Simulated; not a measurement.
# S4GeHgCu2, PBE +U with spin-orbit coupling: a self-consistent calculation at fixed positions

Program: an electronic-structure code (development build), plane waves with its own PAW datasets. The cell is strained, with displaced atoms. It was generated, and needn't be a real material.

## Input

Lengths are in Å, energies in eV and positions fractional. Keys for the starting density, mixing and convergence are left out.

```yaml
crystal:
  lattice:
    - [-0.00384, 5.353595, -0.029882]
    - [5.393971, -0.00384, -0.006818]
    - [2.701614, 2.703582, -5.224028]
  atoms:
    - { symbol: S, position: [0.402357, 0.407693, 0.728161] }
    - { symbol: S, position: [0.593993, 0.130273, 0.26809] }
    - { symbol: S, position: [0.860259, 0.860126, 0.747828] }
    - { symbol: S, position: [0.139235, 0.60895, 0.263037] }
    - { symbol: Ge, position: [0.494356, 0.49307, 0.00285] }
    - { symbol: Hg, position: [0.996098, 0.994551, 0.002789] }
    - { symbol: Cu, position: [0.751136, 0.255217, 0.498841], spin: 1, spin_axis: [0.41737, 0.41768, -0.80706] }
    - { symbol: Cu, position: [0.249615, 0.752729, 0.494717], spin: 1, spin_axis: [0.41737, 0.41768, -0.80706] }
kpoints:
  mp_grid: { grid: [4, 4, 4], shift: [0.0, 0.5, 0.0] }
magnetization:
  noncollinear: true
  spin_orbit: true
scf:
  occupations: { method: fermi_dirac }
hamiltonian:
  pseudopotentials: { kind: paw_fr }
  xc: pbe
  hubbard:
    projectors: all-electron-ortho-atomic
    sites: [{ species: Cu, l: d, u_eff: 2.61 }]
basis:
  ecutwfc: 420
```

## Result

- Free energy: -35009.9612 eV per cell, -4376.2451 eV per atom (its zero depends on the PAW datasets)
- Energy extrapolated to zero smearing: -35009.9608 eV per cell
- Valence electrons: 96
- k-points at the start of the run: 64
- Spin: spinor wavefunctions, with every site's spin moment under 0.01 μB

Electrons near each atom are the smooth valence density's integral over a sphere (radii in Å: S 1.32, Ge 1.40, Hg 1.40, Cu 1.40). The spheres may overlap, only waves up to 11 Å⁻¹ are summed, and the values aren't ionic charges.

| Atom | Electrons |
|---|---|
| S 1 | 5.51 |
| S 2 | 5.53 |
| S 3 | 5.52 |
| S 4 | 5.56 |
| Ge 5 | 13.37 |
| Hg 6 | 18.81 |
| Cu 7 | 18.87 |
| Cu 8 | 19.01 |

Eigenvalues of the Hubbard occupation matrices (spin and orbital together):

- Cu 7 3d: 0.97 0.97 0.98 0.98 0.98 0.98 0.99 0.99 0.99 0.99
- Cu 8 3d: 0.97 0.97 0.98 0.98 0.98 0.98 0.99 0.99 0.99 0.99

Long-wave Fourier components of the smooth valence density, as its integral over the cell times exp(-iG·r), in electrons:

| h k l | d, Å | Re | Im |
|---|---|---|---|
| 0 0 1 | 5.205 | -7.23 | -1.19 |
| 0 1 1 | 4.794 | 4.34 | -0.03 |
| 0 1 0 | 4.784 | 3.11 | 0.60 |
| 1 0 1 | 4.782 | 2.87 | 0.26 |
| 1 0 0 | 4.739 | 3.18 | -0.08 |
| 1 -1 0 | 3.802 | -6.46 | -0.97 |
| 1 1 1 | 3.797 | -6.48 | 1.54 |
| 1 1 2 | 3.082 | 51.7 | -9.74 |
| 1 -1 1 | 3.079 | 51.9 | 11.5 |
| 1 -1 -1 | 3.062 | 52.1 | -10.4 |
| 1 1 0 | 3.054 | 51.7 | 11.2 |
| 1 0 2 | 2.927 | 4.22 | 0.22 |
| 0 1 2 | 2.922 | 2.36 | 0.10 |
| 0 1 -1 | 2.915 | 3.69 | 0.55 |

This state isn't known to be the ground state.
